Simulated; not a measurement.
# Ba2O6NaOs, a composed functional: a self-consistent calculation at fixed positions

Program: an electronic-structure code (development build), plane waves with its own PAW datasets. The cell is strained, with displaced atoms. It was generated, and needn't be a real material.

## Input

Lengths are in Å, energies in eV and positions fractional. Keys for the starting density, mixing and convergence are left out.

```yaml
crystal:
  lattice:
    - [0.034051, 4.055611, 4.23435]
    - [4.231684, -0.08646, 4.354861]
    - [4.033862, 3.9783, 0.111362]
  atoms:
    - { symbol: Ba, position: [0.269829, 0.230406, 0.252738] }
    - { symbol: Ba, position: [0.772381, 0.751224, 0.74965] }
    - { symbol: O, position: [0.712983, 0.226091, 0.259119] }
    - { symbol: O, position: [0.268618, 0.745155, 0.189861] }
    - { symbol: O, position: [0.182812, 0.799476, 0.759925] }
    - { symbol: O, position: [0.763304, 0.269782, 0.793356] }
    - { symbol: O, position: [0.238059, 0.252007, 0.767438] }
    - { symbol: O, position: [0.810336, 0.761672, 0.205421] }
    - { symbol: Na, position: [0.443604, 0.55004, 0.473288] }
    - { symbol: Os, position: [0.989473, 0.978283, 0.025941] }
kpoints:
  mp_grid: { grid: [2, 2, 3], shift: [0, 0, 0] }
magnetization:
  spin_polarized: false
scf:
  occupations: { method: fermi_dirac, width: 0.0291 }
hamiltonian:
  pseudopotentials: { kind: paw }
  xc:
    exchange: pbe
    correlation: pbe
    exx: { coeff: 0.138, omega: 0.24 }
basis:
  ecutwfc: 420
```

## Result

The hybrid ran on the mesh above. Its free energy and density were then corrected to a 4×4×4 mesh, by adding the change that a PBE run showed between the two meshes.

- Free energy: -28181.6450 eV per cell, -2818.1645 eV per atom (its zero depends on the PAW datasets)
- Valence electrons: 81
- k-points at the start of the run: 8
- Spin: not polarised

Electrons near each atom are the smooth valence density's integral over a sphere (radii in Å: Ba 1.40, O 0.95, Na 1.40, Os 1.40). The spheres may overlap, only waves up to 11 Å⁻¹ are summed, and the values aren't ionic charges.

| Atom | Electrons |
|---|---|
| Ba 1 | 7.38 |
| Ba 2 | 7.39 |
| O 3 | 5.65 |
| O 4 | 5.78 |
| O 5 | 5.77 |
| O 6 | 5.67 |
| O 7 | 5.60 |
| O 8 | 5.89 |
| Na 9 | 8.97 |
| Os 10 | 16.30 |

Long-wave Fourier components of the smooth valence density, as the integral over the cell of the density times exp(-iG·r), in electrons:

| h k l | d, Å | Re | Im |
|---|---|---|---|
| 0 1 0 | 4.931 | 7.60 | 3.68 |
| 1 1 1 | 4.791 | 9.99 | -1.43 |
| 1 0 0 | 4.748 | 8.10 | -2.03 |
| 0 0 1 | 4.627 | 9.60 | -2.65 |
| 1 1 0 | 4.234 | 18.2 | 6.43 |
| 0 1 1 | 4.109 | 17.6 | -0.03 |
| 1 0 1 | 4.058 | 17.5 | 6.63 |
| 1 2 1 | 3.034 | 13.0 | 0.01 |
| 1 -1 0 | 2.946 | 12.4 | -1.58 |
| 0 1 -1 | 2.930 | 12.0 | 1.70 |
| 2 1 1 | 2.929 | 11.8 | 11.3 |
| 1 0 -1 | 2.870 | 13.1 | -0.38 |
| 1 1 2 | 2.831 | 13.8 | -0.25 |
| 1 2 0 | 2.587 | -0.17 | 5.56 |

This state isn't known to be the ground state.
